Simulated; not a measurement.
# Rb4In2As4, r2SCAN with spin-orbit coupling: a self-consistent calculation at fixed positions

Program: an electronic-structure code (development build), plane waves with its own PAW datasets. The cell is a known structure type with other elements put in, then strained and with its atoms displaced. It was generated, and needn't be a real material.

## Input

Lengths are in Å, energies in eV and positions fractional. Keys for the starting density, mixing and convergence are left out.

```yaml
crystal:
  lattice:
    - [0.018729, -0.037251, 7.038239]
    - [7.27914, -3.932171, 3.557969]
    - [7.144744, 3.715332, -3.520268]
  atoms:
    - { symbol: Rb, position: [0.34817, 0.989671, 0.7339] }
    - { symbol: Rb, position: [0.668906, 0.949507, 0.329561] }
    - { symbol: Rb, position: [0.186628, 0.691689, 0.006212] }
    - { symbol: Rb, position: [0.823878, 0.285039, 0.961074] }
    - { symbol: In, position: [0.24819, 0.490291, 0.483754] }
    - { symbol: In, position: [0.799508, 0.4782, 0.56256] }
    - { symbol: As, position: [0.351914, 0.742022, 0.426983] }
    - { symbol: As, position: [0.692922, 0.231818, 0.546173] }
    - { symbol: As, position: [0.144164, 0.428359, 0.76876] }
    - { symbol: As, position: [0.809081, 0.601124, 0.202513] }
kpoints:
  mp_grid: { grid: [4, 3, 3], shift: [0.0, 0.0, 0.5] }
magnetization:
  noncollinear: true
  spin_orbit: true
scf:
  occupations: { method: cold, width: 0.0516 }
hamiltonian:
  pseudopotentials: { kind: paw_fr }
  xc: r2scan
basis:
  ecutwfc: 500
```

## Result

- Free energy: -43748.6736 eV per cell, -4374.8674 eV per atom (its zero depends on the PAW datasets)
- Energy extrapolated to zero smearing: -43748.6725 eV per cell
- Valence electrons: 122
- k-points at the start of the run: 19
- Spin: spinor wavefunctions, with every site's spin moment under 0.01 μB

Electrons near each atom are the smooth valence density's integral over a sphere (radii in Å: Rb 1.40, In 1.40, As 1.40). The spheres may overlap, only waves up to 11 Å⁻¹ are summed, and the values aren't ionic charges.

| Atom | Electrons |
|---|---|
| Rb 1 | 7.46 |
| Rb 2 | 7.46 |
| Rb 3 | 7.45 |
| Rb 4 | 7.47 |
| In 5 | 11.51 |
| In 6 | 11.94 |
| As 7 | 14.07 |
| As 8 | 13.97 |
| As 9 | 14.39 |
| As 10 | 13.96 |

Long-wave Fourier components of the smooth valence density, as its integral over the cell times exp(-iG·r), in electrons:

| h k l | d, Å | Re | Im |
|---|---|---|---|
| 0 1 1 | 7.209 | 36.2 | 0.12 |
| 0 1 0 | 6.814 | -35.4 | 2.49 |
| 0 0 1 | 6.646 | -31.5 | 3.87 |
| 1 1 0 | 6.337 | -1.33 | -3.34 |
| 1 0 -1 | 6.312 | 0.43 | -8.30 |
| 1 1 -1 | 5.193 | -9.13 | -1.17 |
| 1 0 0 | 5.139 | 2.20 | 3.27 |
| 1 2 0 | 4.263 | 21.3 | -4.44 |
| 1 -1 -1 | 4.218 | 18.8 | 1.39 |
| 1 0 -2 | 4.166 | -30.2 | 8.54 |
| 1 1 1 | 4.152 | -12.9 | -3.55 |
| 0 2 1 | 4.120 | -25.0 | 3.85 |
| 0 1 2 | 4.009 | -17.5 | 3.48 |
| 1 2 1 | 3.978 | -5.02 | -0.22 |

A later search on this cell and these settings reached a state 16 meV per atom lower, so the state above isn't the ground state.
